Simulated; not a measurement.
# LaO6N3, r2SCAN with spin-orbit coupling: a self-consistent calculation at fixed positions

Program: an electronic-structure code (development build), plane waves with its own PAW datasets. The cell is strained, with displaced atoms. It was generated, and needn't be a real material.

## Input

Lengths are in Å, energies in eV and positions fractional. Keys for the starting density, mixing and convergence are left out.

```yaml
crystal:
  lattice:
    - [5.290075, 3.12108, 1.297157]
    - [-5.272289, 3.087614, 1.303131]
    - [-0.020089, -6.283647, 1.468511]
  atoms:
    - { symbol: La, position: [0.285005, 0.27883, 0.264116] }
    - { symbol: O, position: [0.57123, 0.184437, 0.167717] }
    - { symbol: O, position: [0.159694, 0.567544, 0.144913] }
    - { symbol: O, position: [0.176502, 0.193297, 0.568272] }
    - { symbol: O, position: [0.599845, 0.848947, 0.847593] }
    - { symbol: O, position: [0.892796, 0.650906, 0.89117] }
    - { symbol: O, position: [0.853417, 0.856176, 0.594926] }
    - { symbol: "N", position: [0.406067, 0.884769, 0.878377] }
    - { symbol: "N", position: [0.90272, 0.434081, 0.894173] }
    - { symbol: "N", position: [0.86039, 0.857711, 0.400866] }
kpoints:
  mp_grid: { grid: [5, 5, 5], shift: [0.5, 0.5, 0.5] }
magnetization:
  noncollinear: true
  spin_orbit: true
scf:
  occupations: { method: fermi_dirac, width: 0.0376 }
hamiltonian:
  pseudopotentials: { kind: paw_fr }
  xc: r2scan
basis:
  ecutwfc: 500
```

## Result

- Free energy: -10808.7107 eV per cell, -1080.8711 eV per atom (its zero depends on the PAW datasets)
- Energy extrapolated to zero smearing: -10808.7107 eV per cell
- Valence electrons: 62
- k-points at the start of the run: 63
- Spin: spinor wavefunctions, with every site's spin moment under 0.01 μB

Electrons near each atom are the smooth valence density's integral over a sphere (radii in Å: La 1.40, O 0.95, N 1.02). The spheres may overlap, only waves up to 11 Å⁻¹ are summed, and the values aren't ionic charges.

| Atom | Electrons |
|---|---|
| La 1 | 8.15 |
| O 2 | 5.87 |
| O 3 | 6.20 |
| O 4 | 5.61 |
| O 5 | 5.74 |
| O 6 | 5.82 |
| O 7 | 5.96 |
| N 8 | 5.31 |
| N 9 | 5.99 |
| N 10 | 5.30 |

Long-wave Fourier components of the smooth valence density, as its integral over the cell times exp(-iG·r), in electrons:

| h k l | d, Å | Re | Im |
|---|---|---|---|
| 1 0 -1 | 5.397 | 5.33 | -1.67 |
| 0 1 -1 | 5.368 | 5.67 | -0.09 |
| 1 -1 0 | 5.281 | 5.88 | -0.58 |
| 0 0 1 | 3.782 | 5.48 | 1.12 |
| 1 0 0 | 3.696 | 4.22 | 1.10 |
| 0 1 0 | 3.695 | 2.77 | 3.20 |
| 1 1 -2 | 3.128 | -10.9 | 3.23 |
| 1 -1 -1 | 3.080 | -16.8 | -1.46 |
| 2 -1 -1 | 3.076 | -9.69 | -1.94 |
| 1 -1 1 | 3.070 | -20.2 | -1.51 |
| 1 -2 1 | 3.060 | -7.75 | 0.35 |
| 1 1 -1 | 3.019 | -16.5 | 2.36 |
| 1 0 -2 | 2.719 | 14.6 | 3.64 |
| 0 1 -2 | 2.712 | 11.3 | 3.55 |

This state isn't known to be the ground state.
